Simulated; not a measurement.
# SnHfNi, a composed functional: a self-consistent calculation at fixed positions

Program: an electronic-structure code (development build), plane waves with its own PAW datasets. The cell is a known structure type with other elements put in, at an estimated volume. It was generated, and needn't be a real material.

## Input

Lengths are in Å, energies in eV and positions fractional. Keys for the starting density, mixing and convergence are left out.

```yaml
crystal:
  lattice:
    - [0.0, 3.128298, 3.128298]
    - [3.128298, 0.0, 3.128298]
    - [3.128298, 3.128298, 0.0]
  atoms:
    - { symbol: Sn, position: [0.5, 0.5, 0.5] }
    - { symbol: Hf, position: [0.0, 0.0, 0.0] }
    - { symbol: Ni, position: [0.25, 0.25, 0.25], spin: 2.0 }
kpoints:
  mp_grid: { grid: [3, 3, 3], shift: [0, 0, 0] }
magnetization:
  spin_polarized: true
scf:
  occupations: { method: gaussian, width: 0.0144 }
hamiltonian:
  pseudopotentials: { kind: paw }
  xc: { exchange: pbesol, correlation: pbesol, exx: { coeff: 0.111 } }
basis:
  ecutwfc: 420
```

## Result

The hybrid ran on the mesh above. Its free energy and density were then corrected to a 5×5×5 mesh, by adding the change that a PBEsol run showed between the two meshes.

- Free energy: -27383.2902 eV per cell, -9127.7634 eV per atom (its zero depends on the PAW datasets)
- Valence electrons: 58
- k-points at the start of the run: 4
- Spin: collinear, with every site's spin moment under 0.01 μB

Electrons near each atom are the smooth valence density's integral over a sphere (radii in Å: Sn 1.40, Hf 1.40, Ni 1.38). The spheres may overlap, only waves up to 11 Å⁻¹ are summed, and the values aren't ionic charges.

| Atom | Electrons |
|---|---|
| Sn 1 | 12.36 |
| Hf 2 | 23.78 |
| Ni 3 | 17.87 |

Long-wave Fourier components of the smooth valence density, as its integral over the cell times exp(-iG·r), in electrons:

| h k l | d, Å | Re | Im |
|---|---|---|---|
| 0 0 1 | 3.612 | 9.83 | -14.8 |
| 0 1 0 | 3.612 | 9.83 | -14.8 |
| 1 0 0 | 3.612 | 9.83 | -14.8 |
| 1 1 1 | 3.612 | 9.83 | 14.8 |
| 0 1 1 | 3.128 | 12.3 | 0.00 |
| 1 0 1 | 3.128 | 12.3 | 0.00 |
| 1 1 0 | 3.128 | 12.3 | 0.00 |
| 0 1 -1 | 2.212 | 30.7 | 0.00 |
| 1 0 -1 | 2.212 | 30.7 | 0.00 |
| 1 1 2 | 2.212 | 30.7 | 0.00 |
| 1 -1 0 | 2.212 | 30.7 | 0.00 |
| 1 2 1 | 2.212 | 30.7 | 0.00 |
| 2 1 1 | 2.212 | 30.7 | 0.00 |
| 0 1 2 | 1.886 | 6.52 | 9.83 |

This state isn't known to be the ground state.
